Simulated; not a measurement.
# Pb4Cr2O10, PBE: a self-consistent calculation at fixed positions

Program: an electronic-structure code (development build), plane waves with its own PAW datasets. The cell matches entry 9000199 of the Crystallography Open Database, at 1.036 times its volume per atom.

## Input

Lengths are in Å, energies in eV and positions fractional. Keys for the starting density, mixing and convergence are left out.

```yaml
crystal:
  lattice:
    - [7.08237314, 2.87068549, 0.0]
    - [7.08237314, -2.87068549, 0.0]
    - [3.07660596, 0.0, -6.53220311]
  atoms:
    - { symbol: Pb, position: [0.4794, 0.4794, 0.7672] }
    - { symbol: Pb, position: [0.5206, 0.5206, 0.2328] }
    - { symbol: Pb, position: [0.8569, 0.8569, 0.613] }
    - { symbol: Pb, position: [0.1431, 0.1431, 0.387] }
    - { symbol: Cr, position: [0.1693, 0.1693, 0.8407] }
    - { symbol: Cr, position: [0.8307, 0.8307, 0.1593] }
    - { symbol: O, position: [0.093, 0.093, 0.1016] }
    - { symbol: O, position: [0.907, 0.907, 0.8984] }
    - { symbol: O, position: [0.2989, 0.2989, 0.7995] }
    - { symbol: O, position: [0.7011, 0.7011, 0.2005] }
    - { symbol: O, position: [0.3793, 0.9103, 0.7338] }
    - { symbol: O, position: [0.0897, 0.6207, 0.2662] }
    - { symbol: O, position: [0.6207, 0.0897, 0.2662] }
    - { symbol: O, position: [0.9103, 0.3793, 0.7338] }
    - { symbol: O, position: [0.7413, 0.2587, 0.5] }
    - { symbol: O, position: [0.2587, 0.7413, 0.5] }
kpoints:
  mp_grid: { grid: [4, 4, 3], shift: [0.0, 0.0, 0.0] }
magnetization:
  spin_polarized: true
scf:
  occupations: { method: fermi_dirac }
hamiltonian:
  pseudopotentials: { kind: paw }
  xc: pbe
basis:
  ecutwfc: 420
```

## Result

- Free energy: -60055.7361 eV per cell, -3753.4835 eV per atom (its zero depends on the PAW datasets)
- Energy extrapolated to zero smearing: -60055.7357 eV per cell
- Valence electrons: 144
- k-points at the start of the run: 17
- Spin: collinear, with every site's spin moment under 0.01 μB

Electrons near each atom are the smooth valence density's integral over a sphere (radii in Å: Pb 1.40, Cr 1.40, O 0.95). The spheres may overlap, only waves up to 11 Å⁻¹ are summed, and the values aren't ionic charges.

| Atom | Electrons |
|---|---|
| Pb 1 | 11.87 |
| Pb 2 | 11.87 |
| Pb 3 | 11.82 |
| Pb 4 | 11.82 |
| Cr 5 | 16.13 |
| Cr 6 | 16.13 |
| O 7 | 5.62 |
| O 8 | 5.62 |
| O 9 | 5.61 |
| O 10 | 5.61 |
| O 11 | 5.64 |
| O 12 | 5.64 |
| O 13 | 5.64 |
| O 14 | 5.64 |
| O 15 | 5.63 |
| O 16 | 5.63 |

Long-wave Fourier components of the smooth valence density, as its integral over the cell times exp(-iG·r), in electrons:

| h k l | d, Å | Re | Im |
|---|---|---|---|
| 0 0 1 | 6.532 | -3.03 | 0.00 |
| 1 1 0 | 6.407 | 5.34 | 0.00 |
| 1 1 1 | 6.038 | -4.29 | 0.00 |
| 0 1 0 | 5.239 | 9.91 | 0.00 |
| 1 0 0 | 5.239 | 9.91 | 0.00 |
| 0 1 1 | 4.486 | 17.2 | 0.00 |
| 1 0 1 | 4.486 | 17.2 | 0.00 |
| 1 1 -1 | 3.830 | -16.9 | 0.00 |
| 0 1 -1 | 3.779 | -14.6 | 0.00 |
| 1 0 -1 | 3.779 | -14.6 | 0.00 |
| 1 1 2 | 3.595 | 25.6 | 0.00 |
| 1 2 1 | 3.580 | -8.83 | 0.00 |
| 2 1 1 | 3.580 | -8.83 | 0.00 |
| 2 2 1 | 3.532 | -27.4 | 0.00 |

This state isn't known to be the ground state.
